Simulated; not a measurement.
# GaCs2F6, revPBE0: a self-consistent calculation at fixed positions

Program: an electronic-structure code (development build), plane waves with its own PAW datasets. The cell is a known structure type with other elements put in, then strained and with its atoms displaced. It was generated, and needn't be a real material.

## Input

Lengths are in Å, energies in eV and positions fractional. Keys for the starting density, mixing and convergence are left out.

```yaml
crystal:
  lattice:
    - [0.091842, 4.503867, 4.454748]
    - [4.594562, 0.048835, 4.497755]
    - [4.64807, 4.600382, -0.004673]
  atoms:
    - { symbol: Ga, position: [0.997541, 0.997582, 0.003163] }
    - { symbol: Cs, position: [0.249887, 0.259245, 0.23776] }
    - { symbol: Cs, position: [0.749729, 0.752422, 0.759251] }
    - { symbol: F, position: [0.795343, 0.210382, 0.197245] }
    - { symbol: F, position: [0.212033, 0.776325, 0.208583] }
    - { symbol: F, position: [0.214322, 0.786975, 0.789066] }
    - { symbol: F, position: [0.782474, 0.206435, 0.802212] }
    - { symbol: F, position: [0.220877, 0.203186, 0.781289] }
    - { symbol: F, position: [0.799569, 0.778479, 0.211874] }
kpoints:
  mp_grid: { grid: [2, 2, 2], shift: [0, 0, 0] }
magnetization:
  spin_polarized: false
scf:
  occupations: { method: fermi_dirac }
hamiltonian:
  pseudopotentials: { kind: paw }
  xc: revpbe0
basis:
  ecutwfc: 420
```

## Result

The hybrid ran on the mesh above. Its free energy and density were then corrected to a 4×4×4 mesh, by adding the change that a revPBE run showed between the two meshes.

- Free energy: -20006.6369 eV per cell, -2222.9597 eV per atom (its zero depends on the PAW datasets)
- Valence electrons: 73
- k-points at the start of the run: 8
- Spin: not polarised

Electrons near each atom are the smooth valence density's integral over a sphere (radii in Å: Ga 1.40, Cs 1.40, F 0.96). The spheres may overlap, only waves up to 11 Å⁻¹ are summed, and the values aren't ionic charges.

| Atom | Electrons |
|---|---|
| Ga 1 | 13.30 |
| Cs 2 | 6.70 |
| Cs 3 | 6.69 |
| F 4 | 6.71 |
| F 5 | 6.68 |
| F 6 | 6.67 |
| F 7 | 6.69 |
| F 8 | 6.67 |
| F 9 | 6.69 |

Long-wave Fourier components of the smooth valence density, as its integral over the cell times exp(-iG·r), in electrons:

| h k l | d, Å | Re | Im |
|---|---|---|---|
| 0 0 1 | 5.285 | 22.1 | -0.13 |
| 1 1 1 | 5.277 | 21.2 | 0.39 |
| 0 1 0 | 5.205 | 19.7 | 0.52 |
| 1 0 0 | 5.138 | 20.2 | -0.07 |
| 0 1 1 | 4.574 | 14.3 | 0.94 |
| 1 0 1 | 4.526 | 14.3 | -0.35 |
| 1 1 0 | 4.478 | 14.2 | 1.40 |
| 1 1 2 | 3.270 | 8.58 | -0.45 |
| 1 2 1 | 3.214 | 7.53 | -0.16 |
| 0 1 -1 | 3.201 | 7.31 | -1.63 |
| 1 0 -1 | 3.186 | 7.43 | 2.45 |
| 1 -1 0 | 3.167 | 6.86 | -0.35 |
| 2 1 1 | 3.166 | 7.46 | -0.08 |
| 1 2 2 | 2.778 | 8.25 | -0.01 |

This state isn't known to be the ground state.
